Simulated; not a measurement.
# Be3F6, revPBE: a self-consistent calculation at fixed positions

Program: an electronic-structure code (development build), plane waves with its own PAW datasets. The cell matches entry 1531931 of the Crystallography Open Database, at 1.018 times its volume per atom.

## Input

Lengths are in Å, energies in eV and positions fractional. Keys for the starting density, mixing and convergence are left out.

```yaml
crystal:
  lattice:
    - [4.92881575, 0.0, 0.0]
    - [-2.46440787, 4.26847514, 0.0]
    - [0.0, 0.0, 5.41163851]
  atoms:
    - { symbol: Be, position: [0.5, 0.0, 0.0] }
    - { symbol: Be, position: [0.5, 0.5, 0.33333] }
    - { symbol: Be, position: [0.0, 0.5, 0.66667] }
    - { symbol: F, position: [0.211, 0.422, 0.5] }
    - { symbol: F, position: [0.789, 0.211, 0.83333] }
    - { symbol: F, position: [0.578, 0.789, 0.16667] }
    - { symbol: F, position: [0.789, 0.578, 0.5] }
    - { symbol: F, position: [0.211, 0.789, 0.83333] }
    - { symbol: F, position: [0.422, 0.211, 0.16667] }
kpoints:
  mp_grid: { grid: [4, 4, 4], shift: [0.0, 0.0, 0.0] }
magnetization:
  spin_polarized: false
scf:
  occupations: { method: fermi_dirac }
  lower_state_search: "off"
hamiltonian:
  pseudopotentials: { kind: paw }
  xc: revpbe
basis:
  ecutwfc: 420
```

## Result

- Free energy: -5152.1505 eV per cell, -572.4612 eV per atom (its zero depends on the PAW datasets)
- Energy extrapolated to zero smearing: -5152.1505 eV per cell
- Valence electrons: 48
- k-points at the start of the run: 12
- Spin: not polarised

Electrons near each atom are the smooth valence density's integral over a sphere (radii in Å: Be 1.31, F 0.96). The spheres may overlap, only waves up to 11 Å⁻¹ are summed, and the values aren't ionic charges.

| Atom | Electrons |
|---|---|
| Be 1 | 5.46 |
| Be 2 | 5.46 |
| Be 3 | 5.46 |
| F 4 | 6.83 |
| F 5 | 6.83 |
| F 6 | 6.83 |
| F 7 | 6.83 |
| F 8 | 6.83 |
| F 9 | 6.83 |

Long-wave Fourier components of the smooth valence density, as its integral over the cell times exp(-iG·r), in electrons:

| h k l | d, Å | Re | Im |
|---|---|---|---|
| 1 0 0 | 4.269 | -5.79 | 0.00 |
| 1 -1 0 | 4.269 | -5.79 | 0.00 |
| 0 1 0 | 4.269 | -5.79 | 0.00 |
| 1 0 1 | 3.351 | -7.08 | 12.3 |
| 1 0 -1 | 3.351 | -7.08 | -12.3 |
| 1 -1 1 | 3.351 | -7.08 | -12.3 |
| 1 -1 -1 | 3.351 | -7.08 | 12.3 |
| 0 1 1 | 3.351 | 14.2 | 0.00 |
| 0 1 -1 | 3.351 | 14.2 | 0.00 |
| 1 1 0 | 2.464 | -3.46 | 0.00 |
| 1 -2 0 | 2.464 | -3.46 | 0.00 |
| 2 -1 0 | 2.464 | -3.46 | 0.00 |
| 0 1 2 | 2.285 | -10.0 | 0.00 |
| 0 1 -2 | 2.285 | -10.0 | 0.00 |

This state isn't known to be the ground state.
